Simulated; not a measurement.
# B4Os11Te4, a composed functional: a self-consistent calculation at fixed positions

Program: an electronic-structure code (development build), plane waves with its own PAW datasets. The cell is a crystal's, with a point defect. It was generated, and needn't be a real material.

## Input

Lengths are in Å, energies in eV and positions fractional. Keys for the starting density, mixing and convergence are left out.

```yaml
crystal:
  lattice:
    - [2.861494, 4.953856, -0.003794]
    - [-2.863984, 4.950947, 5.672546]
    - [2.856671, -4.955419, 5.672765]
  atoms:
    - { symbol: B, position: [0.347173, 0.404673, 0.099513] }
    - { symbol: B, position: [0.317142, 0.928186, 0.598174] }
    - { symbol: B, position: [0.67176, 0.077798, 0.399789] }
    - { symbol: B, position: [0.649906, 0.561015, 0.945491] }
    - { symbol: Os, position: [0.587111, 0.835216, 0.395226] }
    - { symbol: Os, position: [0.485887, 0.369908, 0.879244] }
    - { symbol: Os, position: [0.46857, 0.109472, 0.094512] }
    - { symbol: Os, position: [0.526495, 0.607563, 0.636327] }
    - { symbol: Os, position: [0.998949, 0.881359, 0.380027] }
    - { symbol: Os, position: [0.969951, 0.371727, 0.854845] }
    - { symbol: Os, position: [0.00322, 0.623104, 0.112186] }
    - { symbol: Os, position: [0.495721, 0.378834, 0.399189] }
    - { symbol: Os, position: [0.520248, 0.876641, 0.916919] }
    - { symbol: Os, position: [0.437419, 0.625507, 0.099819] }
    - { symbol: Os, position: [0.554756, 0.116902, 0.646668] }
    - { symbol: Te, position: [0.020415, 0.975298, 0.991086] }
    - { symbol: Te, position: [0.002152, 0.512911, 0.494139] }
    - { symbol: Te, position: [0.98221, 0.249204, 0.230305] }
    - { symbol: Te, position: [0.025826, 0.757435, 0.740908] }
kpoints:
  mp_grid: { grid: [4, 3, 3], shift: [0.5, 0.5, 0.0] }
magnetization:
  spin_polarized: false
scf:
  occupations: { method: fermi_dirac }
hamiltonian:
  pseudopotentials: { kind: paw }
  xc: { exchange: { slater: 0.53, rpbe: 0.47 }, correlation: pbesol }
basis:
  ecutwfc: 420
```

## Result

- Free energy: -151509.9878 eV per cell, -7974.2099 eV per atom (its zero depends on the PAW datasets)
- Energy extrapolated to zero smearing: -151509.6540 eV per cell
- Valence electrons: 252
- k-points at the start of the run: 18
- Spin: not polarised

Electrons near each atom are the smooth valence density's integral over a sphere (radii in Å: B 1.15, Os 1.40, Te 1.40). The spheres may overlap, only waves up to 11 Å⁻¹ are summed, and the values aren't ionic charges.

| Atom | Electrons |
|---|---|
| B 1 | 3.37 |
| B 2 | 2.68 |
| B 3 | 3.11 |
| B 4 | 3.47 |
| Os 5 | 14.81 |
| Os 6 | 14.98 |
| Os 7 | 14.95 |
| Os 8 | 14.78 |
| Os 9 | 14.92 |
| Os 10 | 14.68 |
| Os 11 | 14.91 |
| Os 12 | 14.70 |
| Os 13 | 14.92 |
| Os 14 | 15.24 |
| Os 15 | 14.63 |
| Te 16 | 14.10 |
| Te 17 | 14.03 |
| Te 18 | 13.89 |
| Te 19 | 14.12 |

Long-wave Fourier components of the smooth valence density, as its integral over the cell times exp(-iG·r), in electrons:

| h k l | d, Å | Re | Im |
|---|---|---|---|
| 0 1 0 | 7.466 | -11.2 | 14.7 |
| 0 0 1 | 7.460 | 16.0 | -2.53 |
| 0 1 1 | 5.673 | 1.16 | -13.0 |
| 1 0 -1 | 5.111 | 5.77 | -1.66 |
| 1 1 0 | 5.106 | -3.40 | 17.1 |
| 1 0 0 | 4.955 | -14.1 | 5.57 |
| 0 1 -1 | 4.954 | 8.11 | -1.11 |
| 1 1 -1 | 4.954 | 7.29 | -10.2 |
| 1 -1 -1 | 3.735 | -12.7 | 11.5 |
| 0 2 0 | 3.733 | 4.64 | 12.7 |
| 1 0 -2 | 3.733 | -2.43 | -11.5 |
| 0 0 2 | 3.730 | 18.4 | 7.75 |
| 1 2 0 | 3.730 | -5.64 | 10.6 |
| 1 1 1 | 3.729 | 1.66 | -9.80 |

This state isn't known to be the ground state.
